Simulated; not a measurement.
# Mn, HSE06: a self-consistent calculation at fixed positions

Program: an electronic-structure code (development build), plane waves with its own PAW datasets. The cell is a known structure type with other elements put in, at an estimated volume. It was generated, and needn't be a real material.

## Input

Lengths are in Å, energies in eV and positions fractional. Keys for the starting density, mixing and convergence are left out.

```yaml
crystal:
  lattice:
    - [0.0, 1.96345, 1.96345]
    - [1.96345, 0.0, 1.96345]
    - [1.96345, 1.96345, 0.0]
  atoms:
    - { symbol: Mn, position: [0.0, 0.0, 0.0], spin: 4.5 }
kpoints:
  mp_grid: { grid: [5, 5, 5], shift: [0, 0, 0] }
magnetization:
  spin_polarized: true
scf:
  occupations: { method: fermi_dirac }
hamiltonian:
  pseudopotentials: { kind: paw }
  xc: hse06
basis:
  ecutwfc: 420
```

## Result

The hybrid ran on the mesh above. Its free energy and density were then corrected to a 8×8×8 mesh, by adding the change that a PBE run showed between the two meshes.

- Free energy: -3897.7819 eV per cell, -3897.7819 eV per atom (its zero depends on the PAW datasets)
- Valence electrons: 15
- k-points at the start of the run: 10
- Spin: collinear
- Total spin moment of the cell: about 4.2 μB

Electrons near each atom are the smooth valence density's integral over a sphere (radii in Å: Mn 1.40). The spheres may overlap, only waves up to 11 Å⁻¹ are summed, and the values aren't ionic charges. The spin moments are the program's own, from other spheres that don't overlap.

| Atom | Electrons | Spin moment, μB |
|---|---|---|
| Mn 1 | 14.28 | 4.01 |

Long-wave Fourier components of the smooth valence density, as its integral over the cell times exp(-iG·r), in electrons:

| h k l | d, Å | Re | Im |
|---|---|---|---|
| 1 1 1 | 2.267 | 8.42 | 0.00 |
| 0 0 1 | 2.267 | 8.42 | 0.00 |
| 0 1 0 | 2.267 | 8.42 | 0.00 |
| 1 0 0 | 2.267 | 8.42 | 0.00 |
| 0 1 1 | 1.963 | 7.41 | 0.00 |
| 1 0 1 | 1.963 | 7.41 | 0.00 |
| 1 1 0 | 1.963 | 7.41 | 0.00 |
| 1 2 1 | 1.388 | 4.65 | 0.00 |
| 2 1 1 | 1.388 | 4.65 | 0.00 |
| 0 1 -1 | 1.388 | 4.65 | 0.00 |
| 1 0 -1 | 1.388 | 4.65 | 0.00 |
| 1 1 2 | 1.388 | 4.65 | 0.00 |
| 1 -1 0 | 1.388 | 4.65 | 0.00 |
| 1 2 0 | 1.184 | 3.32 | 0.00 |

This state isn't known to be the ground state.
